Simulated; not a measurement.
# CsH2, a composed functional: a self-consistent calculation at fixed positions

Program: an electronic-structure code (development build), plane waves with its own PAW datasets. The cell is a crystal's, with a point defect. It was generated, and needn't be a real material.

## Input

Lengths are in Å, energies in eV and positions fractional. Keys for the starting density, mixing and convergence are left out.

```yaml
crystal:
  lattice:
    - [-3.242947, 0.108682, 3.169595]
    - [3.191652, 0.059386, 3.1183]
    - [-0.049296, 6.480659, 0.168068]
  atoms:
    - { symbol: Cs, position: [0.518628, 0.527524, 0.513819] }
    - { symbol: H, position: [0.004439, 0.014922, 0.496112] }
    - { symbol: H, position: [0.488842, 0.501607, 0.00812] }
kpoints:
  mp_grid: { grid: [3, 3, 2], shift: [0, 0, 0] }
magnetization:
  spin_polarized: false
scf:
  occupations: { method: fermi_dirac, width: 0.0229 }
hamiltonian:
  pseudopotentials: { kind: paw }
  xc: { preset: r2scan0, exx: 0.239 }
basis:
  ecutwfc: 500
```

## Result

The hybrid ran on the mesh above. Its free energy and density were then corrected to a 4×4×3 mesh, by adding the change that an r2SCAN run showed between the two meshes.

- Free energy: -5714.9541 eV per cell, -1904.9847 eV per atom (its zero depends on the PAW datasets)
- Valence electrons: 11
- k-points at the start of the run: 10
- Spin: not polarised

Electrons near each atom are the smooth valence density's integral over a sphere (radii in Å: Cs 1.40, H 0.66). The spheres may overlap, only waves up to 11 Å⁻¹ are summed, and the values aren't ionic charges.

| Atom | Electrons |
|---|---|
| Cs 1 | 6.66 |
| H 2 | 0.53 |
| H 3 | 0.47 |

Long-wave Fourier components of the smooth valence density, as its integral over the cell times exp(-iG·r), in electrons:

| h k l | d, Å | Re | Im |
|---|---|---|---|
| 0 0 1 | 6.473 | -6.74 | 0.50 |
| 1 0 0 | 4.529 | -5.12 | 0.52 |
| 0 1 0 | 4.460 | -5.01 | 0.81 |
| 1 0 1 | 3.798 | 2.58 | -0.90 |
| 0 1 1 | 3.720 | 2.44 | -0.98 |
| 1 0 -1 | 3.630 | 2.49 | -0.17 |
| 0 1 -1 | 3.627 | 2.48 | -0.28 |
| 0 0 2 | 3.237 | 4.95 | -0.65 |
| 1 -1 0 | 3.217 | 4.93 | 0.30 |
| 1 1 0 | 3.140 | 4.62 | -1.00 |
| 1 -1 1 | 2.898 | -2.88 | 0.05 |
| 1 1 1 | 2.885 | -2.66 | 1.09 |
| 1 -1 -1 | 2.864 | -2.79 | -0.34 |
| 1 1 -1 | 2.769 | -2.54 | 0.66 |

This state isn't known to be the ground state.
